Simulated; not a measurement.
# ThPb3, HSE06: a self-consistent calculation at fixed positions

Program: an electronic-structure code (development build), plane waves with its own PAW datasets. The cell is a known structure type with other elements put in, at an estimated volume. It was generated, and needn't be a real material.

## Input

Lengths are in Å, energies in eV and positions fractional. Keys for the starting density, mixing and convergence are left out.

```yaml
crystal:
  lattice:
    - [4.925515, 0.0, 0.0]
    - [0.0, 4.925515, 0.0]
    - [0.0, 0.0, 4.925515]
  atoms:
    - { symbol: Th, position: [0.0, 0.0, 0.0] }
    - { symbol: Pb, position: [0.0, 0.5, 0.5] }
    - { symbol: Pb, position: [0.5, 0.0, 0.5] }
    - { symbol: Pb, position: [0.5, 0.5, 0.0] }
kpoints:
  mp_grid: { grid: [2, 2, 2], shift: [0, 0, 0] }
magnetization:
  spin_polarized: false
scf:
  occupations: { method: fermi_dirac }
hamiltonian:
  pseudopotentials: { kind: paw }
  xc: hse06
basis:
  ecutwfc: 420
```

## Result

The hybrid ran on the mesh above. Its free energy and density were then corrected to a 4×4×4 mesh, by adding the change that a PBE run showed between the two meshes.

- Free energy: -48967.1080 eV per cell, -12241.7770 eV per atom (its zero depends on the PAW datasets)
- Valence electrons: 54
- k-points at the start of the run: 4
- Spin: not polarised

Electrons near each atom are the smooth valence density's integral over a sphere (radii in Å: Th 1.40, Pb 1.40). The spheres may overlap, only waves up to 11 Å⁻¹ are summed, and the values aren't ionic charges.

| Atom | Electrons |
|---|---|
| Th 1 | 8.38 |
| Pb 2 | 12.07 |
| Pb 3 | 12.07 |
| Pb 4 | 12.07 |

Long-wave Fourier components of the smooth valence density, as its integral over the cell times exp(-iG·r), in electrons:

| h k l | d, Å | Re | Im |
|---|---|---|---|
| 0 0 1 | 4.926 | -3.33 | 0.00 |
| 0 1 0 | 4.926 | -3.33 | 0.00 |
| 1 0 0 | 4.926 | -3.33 | 0.00 |
| 0 1 1 | 3.483 | -3.89 | 0.00 |
| 0 1 -1 | 3.483 | -3.89 | 0.00 |
| 1 0 1 | 3.483 | -3.89 | 0.00 |
| 1 0 -1 | 3.483 | -3.89 | 0.00 |
| 1 1 0 | 3.483 | -3.89 | 0.00 |
| 1 -1 0 | 3.483 | -3.89 | 0.00 |
| 1 1 1 | 2.844 | 24.4 | 0.00 |
| 1 1 -1 | 2.844 | 24.4 | 0.00 |
| 1 -1 1 | 2.844 | 24.4 | 0.00 |
| 1 -1 -1 | 2.844 | 24.4 | 0.00 |
| 0 0 2 | 2.463 | 19.9 | 0.00 |

This state isn't known to be the ground state.
